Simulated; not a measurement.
# Er2CsSe6Zn2, a composed functional: a self-consistent calculation at fixed positions

Program: an electronic-structure code (development build), plane waves with its own PAW datasets. The cell is a crystal's, with a point defect. It was generated, and needn't be a real material.

## Input

Lengths are in Å, energies in eV and positions fractional. Keys for the starting density, mixing and convergence are left out.

```yaml
crystal:
  lattice:
    - [4.002647, -0.091517, 0.04209]
    - [2.177129, -7.985122, 0.045019]
    - [-0.11101, 0.032916, -10.887562]
  atoms:
    - { symbol: Er, position: [0.996606, 0.996405, 0.00257] }
    - { symbol: Er, position: [0.022462, 0.996028, 0.504403] }
    - { symbol: Cs, position: [0.261192, 0.491282, 0.254757] }
    - { symbol: Se, position: [0.392936, 0.23289, 0.945399] }
    - { symbol: Se, position: [0.632428, 0.765088, 0.447357] }
    - { symbol: Se, position: [0.628404, 0.759663, 0.057157] }
    - { symbol: Se, position: [0.375243, 0.24568, 0.550915] }
    - { symbol: Se, position: [0.075489, 0.883941, 0.742039] }
    - { symbol: Se, position: [0.957142, 0.109229, 0.241343] }
    - { symbol: Zn, position: [0.487516, 0.067173, 0.748985] }
    - { symbol: Zn, position: [0.513883, 0.929179, 0.246393] }
kpoints:
  mp_grid: { grid: [5, 3, 2], shift: [0.0, 0.0, 0.0] }
magnetization:
  spin_polarized: false
scf:
  occupations: { method: fermi_dirac }
  lower_state_search: "off"
hamiltonian:
  pseudopotentials: { kind: paw }
  xc: { exchange: { b88: 0.32, slater: 0.68 }, correlation: lyp }
basis:
  ecutwfc: 420
```

## Result

- Free energy: -68119.8627 eV per cell, -6192.7148 eV per atom (its zero depends on the PAW datasets)
- Energy extrapolated to zero smearing: -68119.2836 eV per cell
- Valence electrons: 173
- k-points at the start of the run: 16
- Spin: not polarised

Electrons near each atom are the smooth valence density's integral over a sphere (radii in Å: Er 1.40, Cs 1.40, Se 1.40, Zn 1.40). The spheres may overlap, only waves up to 11 Å⁻¹ are summed, and the values aren't ionic charges.

| Atom | Electrons |
|---|---|
| Er 1 | 20.03 |
| Er 2 | 20.01 |
| Cs 3 | 6.66 |
| Se 4 | 14.95 |
| Se 5 | 15.00 |
| Se 6 | 15.00 |
| Se 7 | 14.91 |
| Se 8 | 15.04 |
| Se 9 | 15.12 |
| Zn 10 | 11.32 |
| Zn 11 | 11.43 |

Long-wave Fourier components of the smooth valence density, as its integral over the cell times exp(-iG·r), in electrons:

| h k l | d, Å | Re | Im |
|---|---|---|---|
| 0 0 1 | 10.886 | -0.25 | -8.17 |
| 0 1 0 | 7.933 | 80.8 | 1.29 |
| 0 1 -1 | 6.428 | -8.10 | -7.29 |
| 0 1 1 | 6.395 | 10.2 | 5.66 |
| 0 0 2 | 5.443 | 26.4 | -4.95 |
| 0 1 -2 | 4.499 | 4.30 | 3.62 |
| 0 1 2 | 4.477 | 6.69 | -3.56 |
| 0 2 0 | 3.967 | 4.50 | 3.00 |
| 1 1 0 | 3.920 | 1.61 | 3.15 |
| 1 0 0 | 3.837 | 1.38 | -6.99 |
| 0 2 -1 | 3.733 | 7.62 | 0.49 |
| 0 2 1 | 3.720 | -6.84 | -8.07 |
| 1 1 -1 | 3.713 | 21.7 | 0.15 |
| 1 1 1 | 3.663 | -20.0 | 3.22 |

This state isn't known to be the ground state.
